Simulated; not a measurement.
# Sr2CuO2Cl2, r2SCAN: a self-consistent calculation at fixed positions

Program: an electronic-structure code (development build), plane waves with its own PAW datasets. The cell is disordered. It was generated, and needn't be a real material.

## Input

Lengths are in Å, energies in eV and positions fractional. Keys for the starting density, mixing and convergence are left out.

```yaml
crystal:
  lattice:
    - [5.090027, -0.46043, 0.787466]
    - [0.70208, 4.783458, -0.292174]
    - [1.147641, 0.665441, 5.426853]
  atoms:
    - { symbol: Sr, position: [0.94876, 0.874566, 0.552852] }
    - { symbol: Sr, position: [0.34034, 0.393459, 0.15296] }
    - { symbol: Cu, position: [0.705165, 0.877601, 0.129405] }
    - { symbol: O, position: [0.376149, 0.208065, 0.665059] }
    - { symbol: O, position: [0.911309, 0.289739, 0.017697] }
    - { symbol: Cl, position: [0.754715, 0.395068, 0.387712] }
    - { symbol: Cl, position: [0.419358, 0.649682, 0.655263] }
kpoints:
  mp_grid: { grid: [4, 4, 4], shift: [0.5, 0.5, 0.0] }
magnetization:
  spin_polarized: false
scf:
  occupations: { method: fermi_dirac, width: 0.0276 }
  lower_state_search: "off"
hamiltonian:
  pseudopotentials: { kind: paw }
  xc: r2scan
basis:
  ecutwfc: 500
```

## Result

- Free energy: -17043.0039 eV per cell, -2434.7148 eV per atom (its zero depends on the PAW datasets)
- Energy extrapolated to zero smearing: -17042.9967 eV per cell
- Valence electrons: 65
- k-points at the start of the run: 32
- Spin: not polarised

Electrons near each atom are the smooth valence density's integral over a sphere (radii in Å: Sr 1.40, Cu 1.40, O 0.95, Cl 1.28). The spheres may overlap, only waves up to 11 Å⁻¹ are summed, and the values aren't ionic charges.

| Atom | Electrons |
|---|---|
| Sr 1 | 8.07 |
| Sr 2 | 8.07 |
| Cu 3 | 18.29 |
| O 4 | 5.45 |
| O 5 | 5.47 |
| Cl 6 | 6.44 |
| Cl 7 | 6.35 |

Long-wave Fourier components of the smooth valence density, as the integral over the cell of the density times exp(-iG·r), in electrons:

| h k l | d, Å | Re | Im |
|---|---|---|---|
| 0 0 1 | 5.239 | 4.63 | -10.9 |
| 1 0 0 | 4.863 | -5.76 | 14.4 |
| 0 1 0 | 4.824 | 4.43 | 2.91 |
| 1 0 1 | 4.375 | 13.0 | 8.87 |
| 0 1 1 | 3.695 | 6.32 | -2.46 |
| 1 1 0 | 3.453 | -8.33 | 10.4 |
| 0 1 -1 | 3.418 | 0.61 | 1.68 |
| 1 -1 0 | 3.397 | 13.6 | 13.1 |
| 1 1 1 | 3.378 | -6.94 | 10.0 |
| 1 -1 1 | 3.119 | 11.0 | 14.0 |
| 1 0 -1 | 3.083 | -14.9 | 7.48 |
| 1 0 2 | 2.721 | 14.5 | 14.0 |
| 1 -1 -1 | 2.641 | -9.51 | 18.5 |
| 0 0 2 | 2.619 | 2.47 | -23.7 |

This state isn't known to be the ground state.
